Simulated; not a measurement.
# CsP2As2, PBE: a self-consistent calculation at fixed positions

Program: an electronic-structure code (development build), plane waves with its own PAW datasets. The cell is a known structure type with other elements put in, at an estimated volume. It was generated, and needn't be a real material.

## Input

Lengths are in Å, energies in eV and positions fractional. Keys for the starting density, mixing and convergence are left out.

```yaml
crystal:
  lattice:
    - [0.0, 4.05377, 0.0]
    - [4.05377, 0.0, 0.0]
    - [2.026885, 2.026885, -7.382903]
  atoms:
    - { symbol: Cs, position: [0.0, 0.0, 0.0] }
    - { symbol: P, position: [0.75, 0.25, 0.5] }
    - { symbol: P, position: [0.25, 0.75, 0.5] }
    - { symbol: As, position: [0.37, 0.37, 0.26] }
    - { symbol: As, position: [0.63, 0.63, 0.74] }
kpoints:
  mp_grid: { grid: [5, 5, 3], shift: [0.0, 0.0, 0.0] }
magnetization:
  spin_polarized: false
scf:
  occupations: { method: fermi_dirac }
  lower_state_search: "off"
hamiltonian:
  pseudopotentials: { kind: paw }
  xc: pbe
basis:
  ecutwfc: 420
```

## Result

- Free energy: -16892.1684 eV per cell, -3378.4337 eV per atom (its zero depends on the PAW datasets)
- Energy extrapolated to zero smearing: -16892.1113 eV per cell
- Valence electrons: 49
- k-points at the start of the run: 24
- Spin: not polarised

Electrons near each atom are the smooth valence density's integral over a sphere (radii in Å: Cs 1.40, P 1.39, As 1.40). The spheres may overlap, only waves up to 11 Å⁻¹ are summed, and the values aren't ionic charges.

| Atom | Electrons |
|---|---|
| Cs 1 | 6.73 |
| P 2 | 4.20 |
| P 3 | 4.20 |
| As 4 | 13.87 |
| As 5 | 13.87 |

Long-wave Fourier components of the smooth valence density, as its integral over the cell times exp(-iG·r), in electrons:

| h k l | d, Å | Re | Im |
|---|---|---|---|
| 0 0 1 | 7.383 | -2.84 | 0.00 |
| 0 1 0 | 3.909 | -11.4 | 0.00 |
| 0 1 1 | 3.909 | -11.4 | 0.00 |
| 1 0 0 | 3.909 | -11.4 | 0.00 |
| 1 0 1 | 3.909 | -11.4 | 0.00 |
| 0 0 2 | 3.692 | -13.4 | 0.00 |
| 0 1 2 | 3.129 | 19.1 | 0.00 |
| 0 1 -1 | 3.129 | 19.1 | 0.00 |
| 1 0 2 | 3.129 | 19.1 | 0.00 |
| 1 0 -1 | 3.129 | 19.1 | 0.00 |
| 1 1 1 | 2.866 | 19.0 | 0.00 |
| 1 -1 0 | 2.866 | 19.0 | 0.00 |
| 1 1 0 | 2.672 | 3.67 | 0.00 |
| 1 1 2 | 2.672 | 3.67 | 0.00 |

This state isn't known to be the ground state.
